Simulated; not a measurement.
# W6Bi3O6, r2SCAN: a self-consistent calculation at fixed positions

Program: an electronic-structure code (development build), plane waves with its own PAW datasets. The cell is a slab in vacuum. It was generated, and needn't be a real material.

## Input

Lengths are in Å, energies in eV and positions fractional. Keys for the starting density, mixing and convergence are left out.

```yaml
crystal:
  lattice:
    - [3.549962, 0.0, 0.0]
    - [-0.001199, 3.578426, 0.0]
    - [0.0, 0.0, 34.14236057]
  atoms:
    - { symbol: W, position: [0.196448, 0.811504, 0.39320424] }
    - { symbol: W, position: [0.672042, 0.323674, 0.57232609] }
    - { symbol: W, position: [0.168734, 0.841811, 0.75104241] }
    - { symbol: W, position: [0.203983, 0.792302, 0.28293691] }
    - { symbol: W, position: [0.681697, 0.337989, 0.46204942] }
    - { symbol: W, position: [0.169736, 0.836769, 0.63933622] }
    - { symbol: Bi, position: [0.702177, 0.29612, 0.33685485] }
    - { symbol: Bi, position: [0.178102, 0.8193, 0.51719496] }
    - { symbol: Bi, position: [0.683956, 0.3405, 0.69567374] }
    - { symbol: O, position: [0.705962, 0.787931, 0.25020217] }
    - { symbol: O, position: [0.193678, 0.317089, 0.42730402] }
    - { symbol: O, position: [0.672773, 0.826242, 0.6067737] }
    - { symbol: O, position: [0.203852, 0.281815, 0.2489576] }
    - { symbol: O, position: [0.698596, 0.815841, 0.42717761] }
    - { symbol: O, position: [0.178409, 0.339979, 0.60686533] }
kpoints:
  mp_grid: { grid: [5, 5, 1], shift: [0.5, 0.0, 0.0] }
magnetization:
  spin_polarized: false
scf:
  occupations: { method: fermi_dirac, width: 0.1291 }
  lower_state_search: "off"
hamiltonian:
  pseudopotentials: { kind: paw }
  xc: r2scan
efield:
  axis: 3
  dipole_correction: true
  amplitude: -0.059
basis:
  ecutwfc: 500
```

## Result

- Free energy: -103009.5819 eV per cell, -6867.3055 eV per atom (its zero depends on the PAW datasets)
- Energy extrapolated to zero smearing: -103009.1613 eV per cell
- Valence electrons: 165
- k-points at the start of the run: 13
- Spin: not polarised

Electrons near each atom are the smooth valence density's integral over a sphere (radii in Å: W 1.40, Bi 1.40, O 0.95). The spheres may overlap, only waves up to 11 Å⁻¹ are summed, and the values aren't ionic charges.

| Atom | Electrons |
|---|---|
| W 1 | 12.32 |
| W 2 | 12.33 |
| W 3 | 11.84 |
| W 4 | 12.15 |
| W 5 | 12.32 |
| W 6 | 12.41 |
| Bi 7 | 12.95 |
| Bi 8 | 12.94 |
| Bi 9 | 12.87 |
| O 10 | 5.52 |
| O 11 | 5.79 |
| O 12 | 5.81 |
| O 13 | 5.50 |
| O 14 | 5.79 |
| O 15 | 5.81 |

Long-wave Fourier components of the smooth valence density, as its integral over the cell times exp(-iG·r), in electrons:

| h k l | d, Å | Re | Im |
|---|---|---|---|
| 0 0 1 | 34.142 | -96.2 | -1.74 |
| 0 0 2 | 17.071 | -10.7 | -0.65 |
| 0 0 3 | 11.381 | 27.2 | 3.35 |
| 0 0 4 | 8.536 | 7.92 | 1.26 |
| 0 0 5 | 6.829 | -1.44 | -10.2 |
| 0 0 6 | 5.690 | -25.7 | 11.2 |
| 0 0 7 | 4.878 | 14.0 | -3.34 |
| 0 0 8 | 4.268 | 11.8 | -0.96 |
| 0 0 9 | 3.794 | -6.71 | 0.21 |
| 0 1 0 | 3.578 | 2.24 | 7.42 |
| 0 1 1 | 3.559 | 1.87 | 0.92 |
| 0 1 -1 | 3.559 | 1.08 | -0.80 |
| 1 0 0 | 3.550 | 3.49 | -6.58 |
| 1 0 1 | 3.531 | -0.27 | 0.59 |

This state isn't known to be the ground state.
